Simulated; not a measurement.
# Se8RbCr5, r2SCAN: a self-consistent calculation at fixed positions

Program: an electronic-structure code (development build), plane waves with its own PAW datasets. The cell is a known structure type with other elements put in, at an estimated volume. It was generated, and needn't be a real material.

## Input

Lengths are in Å, energies in eV and positions fractional. Keys for the starting density, mixing and convergence are left out.

```yaml
crystal:
  lattice:
    - [0.0, 3.609114, 0.0]
    - [9.32337, -1.804557, 0.0]
    - [2.302075, 0.0, -8.750115]
  atoms:
    - { symbol: Se, position: [0.2391, 0.4782, 0.8451] }
    - { symbol: Se, position: [0.7609, 0.5218, 0.1549] }
    - { symbol: Rb, position: [0.5, 0.0, 0.5] }
    - { symbol: Se, position: [0.1695, 0.339, 0.5131] }
    - { symbol: Se, position: [0.8305, 0.661, 0.4869] }
    - { symbol: Se, position: [0.0869, 0.1738, 0.1724] }
    - { symbol: Se, position: [0.9131, 0.8262, 0.8276] }
    - { symbol: Se, position: [0.5752, 0.1504, 0.8438] }
    - { symbol: Se, position: [0.4248, 0.8496, 0.1562] }
    - { symbol: Cr, position: [0.2949, 0.5898, 0.3354] }
    - { symbol: Cr, position: [0.7051, 0.4102, 0.6646] }
    - { symbol: Cr, position: [0.3422, 0.6844, 0.9823] }
    - { symbol: Cr, position: [0.6578, 0.3156, 0.0177] }
    - { symbol: Cr, position: [0.0, 0.0, 0.0] }
kpoints:
  mp_grid: { grid: [5, 2, 2], shift: [0.5, 0.5, 0.5] }
magnetization:
  spin_polarized: false
scf:
  occupations: { method: fermi_dirac, width: 0.0893 }
  lower_state_search: "off"
hamiltonian:
  pseudopotentials: { kind: paw }
  xc: r2scan
basis:
  ecutwfc: 500
```

## Result

- Free energy: -64020.5131 eV per cell, -4572.8938 eV per atom (its zero depends on the PAW datasets)
- Energy extrapolated to zero smearing: -64020.2038 eV per cell
- Valence electrons: 207
- k-points at the start of the run: 10
- Spin: not polarised

Electrons near each atom are the smooth valence density's integral over a sphere (radii in Å: Se 1.40, Rb 1.40, Cr 1.40). The spheres may overlap, only waves up to 11 Å⁻¹ are summed, and the values aren't ionic charges.

| Atom | Electrons |
|---|---|
| Se 1 | 15.14 |
| Se 2 | 15.14 |
| Rb 3 | 7.46 |
| Se 4 | 15.13 |
| Se 5 | 15.13 |
| Se 6 | 15.14 |
| Se 7 | 15.14 |
| Se 8 | 15.18 |
| Se 9 | 15.18 |
| Cr 10 | 13.35 |
| Cr 11 | 13.35 |
| Cr 12 | 13.40 |
| Cr 13 | 13.40 |
| Cr 14 | 13.41 |

Long-wave Fourier components of the smooth valence density, as its integral over the cell times exp(-iG·r), in electrons:

| h k l | d, Å | Re | Im |
|---|---|---|---|
| 0 1 0 | 9.017 | -26.2 | 0.00 |
| 0 0 1 | 8.750 | 35.9 | 0.00 |
| 0 1 1 | 7.272 | 32.8 | 0.00 |
| 0 1 -1 | 5.607 | 10.1 | 0.00 |
| 0 2 0 | 4.508 | 1.89 | 0.00 |
| 0 2 1 | 4.501 | -22.8 | 0.00 |
| 0 1 2 | 4.400 | -14.6 | 0.00 |
| 0 0 2 | 4.375 | 19.9 | 0.00 |
| 0 2 -1 | 3.647 | 19.8 | 0.00 |
| 0 2 2 | 3.636 | 11.4 | 0.00 |
| 0 1 -2 | 3.593 | 14.0 | 0.00 |
| 1 0 0 | 3.539 | 0.77 | 0.00 |
| 1 -1 0 | 3.539 | 0.78 | 0.00 |
| 1 0 1 | 3.339 | -19.1 | 0.00 |

This state isn't known to be the ground state.
